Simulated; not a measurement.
# Tl4F8O2Se2, revPBE: a self-consistent calculation at fixed positions

Program: an electronic-structure code (development build), plane waves with its own PAW datasets. The cell is a known structure type with other elements put in, at an estimated volume, with no exact symmetry. It was generated, and needn't be a real material.

## Input

Lengths are in Å, energies in eV and positions fractional. Keys for the starting density, mixing and convergence are left out.

```yaml
crystal:
  lattice:
    - [6.29239696, 0.26490558, 0.07817178]
    - [2.85655466, -6.68244965, -0.17528688]
    - [-0.08372866, -0.21000004, -6.55943431]
  atoms:
    - { symbol: Tl, position: [0.568159, 0.862076, 0.748205] }
    - { symbol: Tl, position: [0.434986, 0.135421, 0.233494] }
    - { symbol: F, position: [0.120614, 0.233165, 0.940494] }
    - { symbol: F, position: [0.894635, 0.766304, 0.460925] }
    - { symbol: F, position: [0.320496, 0.782585, 0.04642] }
    - { symbol: F, position: [0.666342, 0.229302, 0.555092] }
    - { symbol: F, position: [0.865234, 0.80402, 0.050625] }
    - { symbol: F, position: [0.125343, 0.205863, 0.557154] }
    - { symbol: F, position: [0.661973, 0.220316, 0.9559] }
    - { symbol: F, position: [0.336088, 0.777358, 0.445859] }
    - { symbol: Tl, position: [0.243107, 0.518405, 0.73757] }
    - { symbol: Tl, position: [0.756598, 0.486227, 0.252389] }
    - { symbol: O, position: [0.789702, 0.437237, 0.751686] }
    - { symbol: O, position: [0.230106, 0.533171, 0.245701] }
    - { symbol: Se, position: [0.896014, 0.207389, 0.740245] }
    - { symbol: Se, position: [0.105097, 0.798688, 0.254574] }
kpoints:
  mp_grid: { grid: [3, 3, 3], shift: [0.5, 0.5, 0.0] }
magnetization:
  spin_polarized: false
scf:
  occupations: { method: fermi_dirac }
  lower_state_search: "off"
hamiltonian:
  pseudopotentials: { kind: paw }
  xc: revpbe
basis:
  ecutwfc: 420
```

## Result

- Free energy: -64378.9190 eV per cell, -4023.6824 eV per atom (its zero depends on the PAW datasets)
- Energy extrapolated to zero smearing: -64378.9190 eV per cell
- Valence electrons: 152
- k-points at the start of the run: 14
- Spin: not polarised

Electrons near each atom are the smooth valence density's integral over a sphere (radii in Å: Tl 1.40, F 0.96, O 0.95, Se 1.40). The spheres may overlap, only waves up to 11 Å⁻¹ are summed, and the values aren't ionic charges.

| Atom | Electrons |
|---|---|
| Tl 1 | 11.12 |
| Tl 2 | 11.13 |
| F 3 | 6.71 |
| F 4 | 6.69 |
| F 5 | 6.70 |
| F 6 | 6.75 |
| F 7 | 6.69 |
| F 8 | 6.71 |
| F 9 | 6.70 |
| F 10 | 6.73 |
| Tl 11 | 11.12 |
| Tl 12 | 11.11 |
| O 13 | 5.89 |
| O 14 | 5.60 |
| Se 15 | 16.71 |
| Se 16 | 15.75 |

Long-wave Fourier components of the smooth valence density, as its integral over the cell times exp(-iG·r), in electrons:

| h k l | d, Å | Re | Im |
|---|---|---|---|
| 0 1 0 | 6.787 | -0.40 | -0.98 |
| 0 0 1 | 6.548 | -0.90 | 1.03 |
| 1 0 0 | 5.885 | 11.6 | -0.54 |
| 1 1 0 | 5.523 | 12.2 | 0.15 |
| 0 1 1 | 4.865 | 29.4 | -1.49 |
| 0 1 -1 | 4.573 | -25.2 | -0.88 |
| 1 0 -1 | 4.482 | 13.9 | -0.97 |
| 1 0 1 | 4.279 | -18.1 | 1.75 |
| 1 1 1 | 4.235 | 14.7 | 0.93 |
| 1 1 -1 | 4.208 | -18.4 | 2.00 |
| 1 -1 0 | 3.824 | -23.8 | 0.01 |
| 1 2 0 | 3.533 | -22.5 | 0.57 |
| 1 -1 -1 | 3.400 | 44.9 | 1.50 |
| 0 2 0 | 3.393 | -40.3 | 2.87 |

This state isn't known to be the ground state.
